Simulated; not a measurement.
# Cd2Br4, a composed functional: a self-consistent calculation at fixed positions

Program: an electronic-structure code (development build), plane waves with its own PAW datasets. The cell is a known structure type with other elements put in, at an estimated volume, with no exact symmetry. It was generated, and needn't be a real material.

## Input

Lengths are in Å, energies in eV and positions fractional. Keys for the starting density, mixing and convergence are left out.

```yaml
crystal:
  lattice:
    - [5.82076089, 3.29139062, 0.08947414]
    - [-1.99706983, 3.38979901, -0.01675011]
    - [2.02393341, 1.1149728, 6.38567639]
  atoms:
    - { symbol: Cd, position: [0.995407, 0.011538, 0.99023] }
    - { symbol: Cd, position: [0.529881, 0.495276, 0.997518] }
    - { symbol: Br, position: [0.255626, 0.518246, 0.73347] }
    - { symbol: Br, position: [0.732359, 0.015194, 0.761677] }
    - { symbol: Br, position: [0.24035, 0.00471, 0.268846] }
    - { symbol: Br, position: [0.743199, 0.508384, 0.265059] }
kpoints:
  mp_grid: { grid: [3, 5, 3], shift: [0.0, 0.0, 0.0] }
magnetization:
  spin_polarized: false
scf:
  occupations: { method: fermi_dirac }
  lower_state_search: "off"
hamiltonian:
  pseudopotentials: { kind: paw }
  xc: { exchange: rpbe, correlation: lda }
basis:
  ecutwfc: 420
```

## Result

- Free energy: -27955.8935 eV per cell, -4659.3156 eV per atom (its zero depends on the PAW datasets)
- Energy extrapolated to zero smearing: -27955.8935 eV per cell
- Valence electrons: 68
- k-points at the start of the run: 23
- Spin: not polarised

Electrons near each atom are the smooth valence density's integral over a sphere (radii in Å: Cd 1.40, Br 1.40). The spheres may overlap, only waves up to 11 Å⁻¹ are summed, and the values aren't ionic charges.

| Atom | Electrons |
|---|---|
| Cd 1 | 18.57 |
| Cd 2 | 18.66 |
| Br 3 | 6.12 |
| Br 4 | 6.21 |
| Br 5 | 6.11 |
| Br 6 | 6.14 |

Long-wave Fourier components of the smooth valence density, as its integral over the cell times exp(-iG·r), in electrons:

| h k l | d, Å | Re | Im |
|---|---|---|---|
| 0 0 1 | 6.354 | 34.4 | 1.32 |
| 1 0 0 | 6.257 | -0.42 | 3.71 |
| 1 0 1 | 5.541 | 0.19 | 4.76 |
| 0 1 0 | 3.934 | -0.02 | -1.41 |
| 1 0 -1 | 3.833 | 0.21 | 4.11 |
| 0 1 -1 | 3.357 | 0.38 | -2.19 |
| 1 -1 0 | 3.351 | 27.9 | -1.70 |
| 1 0 2 | 3.349 | -0.61 | 4.38 |
| 0 1 1 | 3.333 | 0.55 | -0.87 |
| 1 1 0 | 3.310 | 28.8 | -2.90 |
| 2 0 1 | 3.307 | 28.1 | -3.28 |
| 1 -1 1 | 3.237 | 14.5 | -1.51 |
| 1 1 1 | 3.179 | 15.0 | -0.78 |
| 0 0 2 | 3.177 | 15.2 | 3.32 |

This state isn't known to be the ground state.
